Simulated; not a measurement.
# Sb2Se2, PBE: a self-consistent calculation at fixed positions

Program: an electronic-structure code (development build), plane waves with its own PAW datasets. The cell is a known structure type with other elements put in, at an estimated volume. It was generated, and needn't be a real material.

## Input

Lengths are in Å, energies in eV and positions fractional. Keys for the starting density, mixing and convergence are left out.

```yaml
crystal:
  lattice:
    - [4.002803, 0.0, 0.0]
    - [-2.001402, 3.466533, 0.0]
    - [0.0, 0.0, 6.125662]
  atoms:
    - { symbol: Sb, position: [0.0, 0.0, 0.0] }
    - { symbol: Sb, position: [0.0, 0.0, 0.5] }
    - { symbol: Se, position: [0.3333, 0.6667, 0.25] }
    - { symbol: Se, position: [0.6666, 0.3333, 0.75] }
kpoints:
  mp_grid: { grid: [5, 5, 3], shift: [0.0, 0.0, 0.5] }
magnetization:
  spin_polarized: false
scf:
  occupations: { method: cold, width: 0.0492 }
  lower_state_search: "off"
hamiltonian:
  pseudopotentials: { kind: paw }
  xc: pbe
basis:
  ecutwfc: 420
```

## Result

- Free energy: -23904.9331 eV per cell, -5976.2333 eV per atom (its zero depends on the PAW datasets)
- Energy extrapolated to zero smearing: -23904.9322 eV per cell
- Valence electrons: 62
- k-points at the start of the run: 18
- Spin: not polarised

Electrons near each atom are the smooth valence density's integral over a sphere (radii in Å: Sb 1.40, Se 1.40). The spheres may overlap, only waves up to 11 Å⁻¹ are summed, and the values aren't ionic charges.

| Atom | Electrons |
|---|---|
| Sb 1 | 13.18 |
| Sb 2 | 13.18 |
| Se 3 | 15.16 |
| Se 4 | 15.16 |

Long-wave Fourier components of the smooth valence density, as its integral over the cell times exp(-iG·r), in electrons:

| h k l | d, Å | Re | Im |
|---|---|---|---|
| 0 1 0 | 3.466 | 7.89 | 0.00 |
| 1 0 0 | 3.466 | 7.88 | 0.00 |
| 1 -1 0 | 3.466 | 7.88 | 0.00 |
| 0 0 2 | 3.063 | -4.02 | 0.00 |
| 0 1 1 | 3.017 | 18.9 | 0.00 |
| 0 1 -1 | 3.017 | -18.9 | 0.00 |
| 1 0 1 | 3.017 | -18.9 | -0.01 |
| 1 0 -1 | 3.017 | 18.9 | 0.01 |
| 1 -1 1 | 3.017 | 18.9 | 0.01 |
| 1 -1 -1 | 3.017 | -18.9 | -0.01 |
| 0 1 2 | 2.295 | 22.6 | 0.00 |
| 0 1 -2 | 2.295 | 22.6 | 0.00 |
| 1 0 2 | 2.295 | 22.6 | 0.00 |
| 1 0 -2 | 2.295 | 22.6 | 0.00 |

This state isn't known to be the ground state.
